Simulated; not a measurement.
# V3Fe4, r2SCAN: a self-consistent calculation at fixed positions

Program: an electronic-structure code (development build), plane waves with its own PAW datasets. The cell is a crystal's, with a point defect. It was generated, and needn't be a real material.

## Input

Lengths are in Å, energies in eV and positions fractional. Keys for the starting density, mixing and convergence are left out.

```yaml
crystal:
  lattice:
    - [3.004941, 0.051631, -3.058688]
    - [0.074595, 5.710897, -0.028667]
    - [2.950724, 0.022964, 3.00447]
  atoms:
    - { symbol: V, position: [0.995742, 0.268318, 0.509465] }
    - { symbol: V, position: [0.997886, 0.775567, 0.4891] }
    - { symbol: V, position: [0.52037, 0.744253, 0.990057] }
    - { symbol: Fe, position: [0.014175, 0.008804, 0.991443] }
    - { symbol: Fe, position: [0.993635, 0.511653, 0.988723] }
    - { symbol: Fe, position: [0.523222, 0.994407, 0.497421] }
    - { symbol: Fe, position: [0.495832, 0.521849, 0.474342] }
kpoints:
  mp_grid: { grid: [4, 3, 4], shift: [0.0, 0.0, 0.0] }
magnetization:
  spin_polarized: false
scf:
  occupations: { method: fermi_dirac }
  lower_state_search: "off"
hamiltonian:
  pseudopotentials: { kind: paw }
  xc: r2scan
basis:
  ecutwfc: 500
```

## Result

- Free energy: -26689.9229 eV per cell, -3812.8461 eV per atom (its zero depends on the PAW datasets)
- Energy extrapolated to zero smearing: -26689.8393 eV per cell
- Valence electrons: 103
- k-points at the start of the run: 26
- Spin: not polarised

Electrons near each atom are the smooth valence density's integral over a sphere (radii in Å: V 1.40, Fe 1.40). The spheres may overlap, only waves up to 11 Å⁻¹ are summed, and the values aren't ionic charges.

| Atom | Electrons |
|---|---|
| V 1 | 12.20 |
| V 2 | 12.42 |
| V 3 | 12.34 |
| Fe 4 | 15.72 |
| Fe 5 | 15.77 |
| Fe 6 | 15.76 |
| Fe 7 | 15.77 |

Long-wave Fourier components of the smooth valence density, as its integral over the cell times exp(-iG·r), in electrons:

| h k l | d, Å | Re | Im |
|---|---|---|---|
| 0 1 0 | 5.709 | 0.25 | 13.9 |
| 1 0 0 | 4.286 | 10.3 | 2.69 |
| 0 0 1 | 4.210 | -9.91 | -0.15 |
| 1 1 0 | 3.470 | -0.42 | -10.5 |
| 0 1 1 | 3.407 | -0.14 | 8.46 |
| 1 -1 0 | 3.387 | 1.88 | 11.3 |
| 0 1 -1 | 3.370 | -1.81 | 5.68 |
| 1 0 -1 | 3.031 | 20.8 | -4.11 |
| 1 0 1 | 2.977 | 20.5 | 1.65 |
| 0 2 0 | 2.855 | 20.4 | -1.29 |
| 1 1 -1 | 2.688 | -2.41 | -6.67 |
| 1 1 1 | 2.667 | 0.21 | -10.4 |
| 1 -1 -1 | 2.667 | 2.14 | 3.79 |
| 1 -1 1 | 2.612 | 0.17 | 0.20 |

This state isn't known to be the ground state.
